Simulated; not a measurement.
# Ir4Y2Si3, PBE: a self-consistent calculation at fixed positions

Program: an electronic-structure code (development build), plane waves with its own PAW datasets. The cell is a crystal's, with a point defect. It was generated, and needn't be a real material.

## Input

Lengths are in Å, energies in eV and positions fractional. Keys for the starting density, mixing and convergence are left out.

```yaml
crystal:
  lattice:
    - [4.151235, -0.016358, 0.016543]
    - [-0.016358, 4.123186, 0.003407]
    - [0.039489, 0.008132, 9.584242]
  atoms:
    - { symbol: Ir, position: [0.725326, 0.257621, 0.004557] }
    - { symbol: Ir, position: [0.272281, 0.790706, 0.026385] }
    - { symbol: Ir, position: [0.181319, 0.276752, 0.618344] }
    - { symbol: Ir, position: [0.789882, 0.700733, 0.365648] }
    - { symbol: "Y", position: [0.274129, 0.204946, 0.241197] }
    - { symbol: "Y", position: [0.741329, 0.732422, 0.738293] }
    - { symbol: Si, position: [0.74662, 0.255702, 0.512205] }
    - { symbol: Si, position: [0.260316, 0.803619, 0.506477] }
    - { symbol: Si, position: [0.746353, 0.727687, 0.116978] }
kpoints:
  mp_grid: { grid: [4, 5, 2], shift: [0.0, 0.5, 0.5] }
magnetization:
  spin_polarized: false
scf:
  occupations: { method: fermi_dirac }
  lower_state_search: "off"
hamiltonian:
  pseudopotentials: { kind: paw }
  xc: pbe
basis:
  ecutwfc: 420
```

## Result

- Free energy: -57350.5712 eV per cell, -6372.2857 eV per atom (its zero depends on the PAW datasets)
- Energy extrapolated to zero smearing: -57350.4819 eV per cell
- Valence electrons: 102
- k-points at the start of the run: 20
- Spin: not polarised

Electrons near each atom are the smooth valence density's integral over a sphere (radii in Å: Ir 1.40, Y 1.40, Si 1.40). The spheres may overlap, only waves up to 11 Å⁻¹ are summed, and the values aren't ionic charges.

| Atom | Electrons |
|---|---|
| Ir 1 | 16.09 |
| Ir 2 | 16.22 |
| Ir 3 | 16.52 |
| Ir 4 | 16.27 |
| Y 5 | 8.97 |
| Y 6 | 8.85 |
| Si 7 | 4.33 |
| Si 8 | 3.96 |
| Si 9 | 4.66 |

Long-wave Fourier components of the smooth valence density, as its integral over the cell times exp(-iG·r), in electrons:

| h k l | d, Å | Re | Im |
|---|---|---|---|
| 0 0 1 | 9.584 | 4.83 | -6.24 |
| 0 0 2 | 4.792 | 15.6 | -10.4 |
| 1 0 0 | 4.151 | 3.13 | 2.77 |
| 0 1 0 | 4.123 | -1.92 | 1.17 |
| 1 0 1 | 3.820 | -6.67 | 3.08 |
| 1 0 -1 | 3.798 | -11.8 | -1.40 |
| 0 1 1 | 3.790 | 12.5 | -0.35 |
| 0 1 -1 | 3.785 | -0.89 | 2.59 |
| 0 0 3 | 3.195 | 32.0 | -4.17 |
| 1 0 2 | 3.150 | -22.6 | -2.44 |
| 0 1 2 | 3.128 | -14.4 | -5.23 |
| 1 0 -2 | 3.125 | 18.7 | -0.32 |
| 0 1 -2 | 3.123 | 17.5 | -0.78 |
| 1 -1 0 | 2.937 | 5.82 | -5.66 |

This state isn't known to be the ground state.
